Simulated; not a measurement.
# LuPd3, HSE06: a self-consistent calculation at fixed positions

Program: an electronic-structure code (development build), plane waves with its own PAW datasets. The cell matches entry 1523562 of the Crystallography Open Database, at 1.030 times its volume per atom.

## Input

Lengths are in Å, energies in eV and positions fractional. Keys for the starting density, mixing and convergence are left out.

```yaml
crystal:
  lattice:
    - [4.069148, 0.0, 0.0]
    - [0.0, 4.069148, 0.0]
    - [0.0, 0.0, 4.069148]
  atoms:
    - { symbol: Lu, position: [0.0, 0.0, 0.0] }
    - { symbol: Pd, position: [0.0, 0.5, 0.5] }
    - { symbol: Pd, position: [0.5, 0.0, 0.5] }
    - { symbol: Pd, position: [0.5, 0.5, 0.0] }
kpoints:
  mp_grid: { grid: [3, 3, 3], shift: [0, 0, 0] }
magnetization:
  spin_polarized: false
scf:
  occupations: { method: fermi_dirac }
hamiltonian:
  pseudopotentials: { kind: paw }
  xc: hse06
basis:
  ecutwfc: 420
```

## Result

The hybrid ran on the mesh above. Its free energy and density were then corrected to a 5×5×5 mesh, by adding the change that a PBE run showed between the two meshes.

- Free energy: -35662.0541 eV per cell, -8915.5135 eV per atom (its zero depends on the PAW datasets)
- Valence electrons: 79
- k-points at the start of the run: 4
- Spin: not polarised

Electrons near each atom are the smooth valence density's integral over a sphere (radii in Å: Lu 1.40, Pd 1.40). The spheres may overlap, only waves up to 11 Å⁻¹ are summed, and the values aren't ionic charges.

| Atom | Electrons |
|---|---|
| Lu 1 | 22.98 |
| Pd 2 | 17.41 |
| Pd 3 | 17.41 |
| Pd 4 | 17.41 |

Long-wave Fourier components of the smooth valence density, as its integral over the cell times exp(-iG·r), in electrons:

| h k l | d, Å | Re | Im |
|---|---|---|---|
| 0 0 1 | 4.069 | 5.71 | 0.00 |
| 0 1 0 | 4.069 | 5.71 | 0.00 |
| 1 0 0 | 4.069 | 5.71 | 0.00 |
| 0 1 1 | 2.877 | 5.44 | 0.00 |
| 0 1 -1 | 2.877 | 5.44 | 0.00 |
| 1 0 1 | 2.877 | 5.44 | 0.00 |
| 1 0 -1 | 2.877 | 5.44 | 0.00 |
| 1 1 0 | 2.877 | 5.44 | 0.00 |
| 1 -1 0 | 2.877 | 5.44 | 0.00 |
| 1 1 1 | 2.349 | 42.1 | 0.00 |
| 1 1 -1 | 2.349 | 42.1 | 0.00 |
| 1 -1 1 | 2.349 | 42.1 | 0.00 |
| 1 -1 -1 | 2.349 | 42.1 | 0.00 |
| 0 0 2 | 2.035 | 35.6 | 0.00 |

This state isn't known to be the ground state.
